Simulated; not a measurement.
# W, ωPBEh: a self-consistent calculation at fixed positions

Program: an electronic-structure code (development build), plane waves with its own PAW datasets. The cell matches entry 9011610 of the Crystallography Open Database, at 1.011 times its volume per atom.

## Input

Lengths are in Å, energies in eV and positions fractional. Keys for the starting density, mixing and convergence are left out.

```yaml
crystal:
  lattice:
    - [-1.5841259, 1.5841259, 1.5841259]
    - [1.5841259, -1.5841259, 1.5841259]
    - [1.5841259, 1.5841259, -1.5841259]
  atoms:
    - { symbol: W, position: [0.0, 0.0, 0.0], spin: 1.0 }
kpoints:
  mp_grid: { grid: [5, 5, 5], shift: [0, 0, 0] }
magnetization:
  spin_polarized: true
scf:
  occupations: { method: fermi_dirac }
hamiltonian:
  pseudopotentials: { kind: paw }
  xc: wpbeh
basis:
  ecutwfc: 420
```

## Result

The hybrid ran on the mesh above. Its free energy and density were then corrected to a 8×8×8 mesh, by adding the change that a PBE run showed between the two meshes.

- Free energy: -10375.7787 eV per cell, -10375.7787 eV per atom (its zero depends on the PAW datasets)
- Valence electrons: 14
- k-points at the start of the run: 10
- Spin: collinear, with every site's spin moment under 0.01 μB

Electrons near each atom are the smooth valence density's integral over a sphere (radii in Å: W 1.40). The spheres may overlap, only waves up to 11 Å⁻¹ are summed, and the values aren't ionic charges.

| Atom | Electrons |
|---|---|
| W 1 | 12.64 |

Long-wave Fourier components of the smooth valence density, as its integral over the cell times exp(-iG·r), in electrons:

| h k l | d, Å | Re | Im |
|---|---|---|---|
| 0 0 1 | 2.240 | 4.75 | 0.00 |
| 0 1 0 | 2.240 | 4.75 | 0.00 |
| 0 1 -1 | 2.240 | 4.75 | 0.00 |
| 1 0 0 | 2.240 | 4.75 | 0.00 |
| 1 0 -1 | 2.240 | 4.75 | 0.00 |
| 1 -1 0 | 2.240 | 4.75 | 0.00 |
| 1 1 -1 | 1.584 | 2.11 | 0.00 |
| 1 -1 1 | 1.584 | 2.11 | 0.00 |
| 1 -1 -1 | 1.584 | 2.11 | 0.00 |
| 0 1 1 | 1.293 | 1.01 | 0.00 |
| 0 1 -2 | 1.293 | 1.01 | 0.00 |
| 0 2 -1 | 1.293 | 1.01 | 0.00 |
| 1 0 1 | 1.293 | 1.01 | 0.00 |
| 1 0 -2 | 1.293 | 1.01 | 0.00 |

This state isn't known to be the ground state.
